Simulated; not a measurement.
# Ag2Gd2, PBE: a self-consistent calculation at fixed positions

Program: an electronic-structure code (development build), plane waves with its own PAW datasets. The cell matches entry 1509357 of the Crystallography Open Database, at 1.012 times its volume per atom.

## Input

Lengths are in Å, energies in eV and positions fractional. Keys for the starting density, mixing and convergence are left out.

```yaml
crystal:
  lattice:
    - [3.68619245, 0.0, 0.0]
    - [0.0, 7.37238489, 0.0]
    - [0.0, 0.0, 3.68619245]
  atoms:
    - { symbol: Ag, position: [0.0, 0.0, 0.0] }
    - { symbol: Ag, position: [0.0, 0.5, 0.0] }
    - { symbol: Gd, position: [0.5, 0.25, 0.5] }
    - { symbol: Gd, position: [0.5, 0.75, 0.5] }
kpoints:
  mp_grid: { grid: [5, 3, 5], shift: [0.0, 0.5, 0.0] }
magnetization:
  spin_polarized: true
scf:
  occupations: { method: fermi_dirac }
hamiltonian:
  pseudopotentials: { kind: paw }
  xc: pbe
basis:
  ecutwfc: 420
```

## Result

- Free energy: -33846.9168 eV per cell, -8461.7292 eV per atom (its zero depends on the PAW datasets)
- Energy extrapolated to zero smearing: -33846.8351 eV per cell
- Valence electrons: 74
- k-points at the start of the run: 12
- Spin: collinear
- Total spin moment of the cell: about 14.3 μB

Electrons near each atom are the smooth valence density's integral over a sphere (radii in Å: Ag 1.40, Gd 1.40). The spheres may overlap, only waves up to 11 Å⁻¹ are summed, and the values aren't ionic charges. The spin moments are the program's own, from other spheres that don't overlap.

| Atom | Electrons | Spin moment, μB |
|---|---|---|
| Ag 1 | 18.10 | 0.01 |
| Ag 2 | 18.10 | 0.01 |
| Gd 3 | 15.67 | 6.97 |
| Gd 4 | 15.67 | 6.97 |

Long-wave Fourier components of the smooth valence density, as its integral over the cell times exp(-iG·r), in electrons:

| h k l | d, Å | Re | Im |
|---|---|---|---|
| 0 0 1 | 3.686 | 4.54 | 0.00 |
| 1 0 0 | 3.686 | 4.54 | 0.00 |
| 0 2 0 | 3.686 | 4.56 | 0.00 |
| 1 0 1 | 2.607 | 40.6 | 0.00 |
| 1 0 -1 | 2.607 | 40.6 | 0.00 |
| 0 2 1 | 2.607 | 40.6 | 0.00 |
| 0 2 -1 | 2.607 | 40.6 | 0.00 |
| 1 2 0 | 2.607 | 40.6 | 0.00 |
| 1 -2 0 | 2.607 | 40.6 | 0.00 |
| 1 2 1 | 2.128 | 3.44 | 0.00 |
| 1 2 -1 | 2.128 | 3.44 | 0.00 |
| 1 -2 1 | 2.128 | 3.44 | 0.00 |
| 1 -2 -1 | 2.128 | 3.44 | 0.00 |
| 0 0 2 | 1.843 | 26.1 | 0.00 |

This state isn't known to be the ground state.
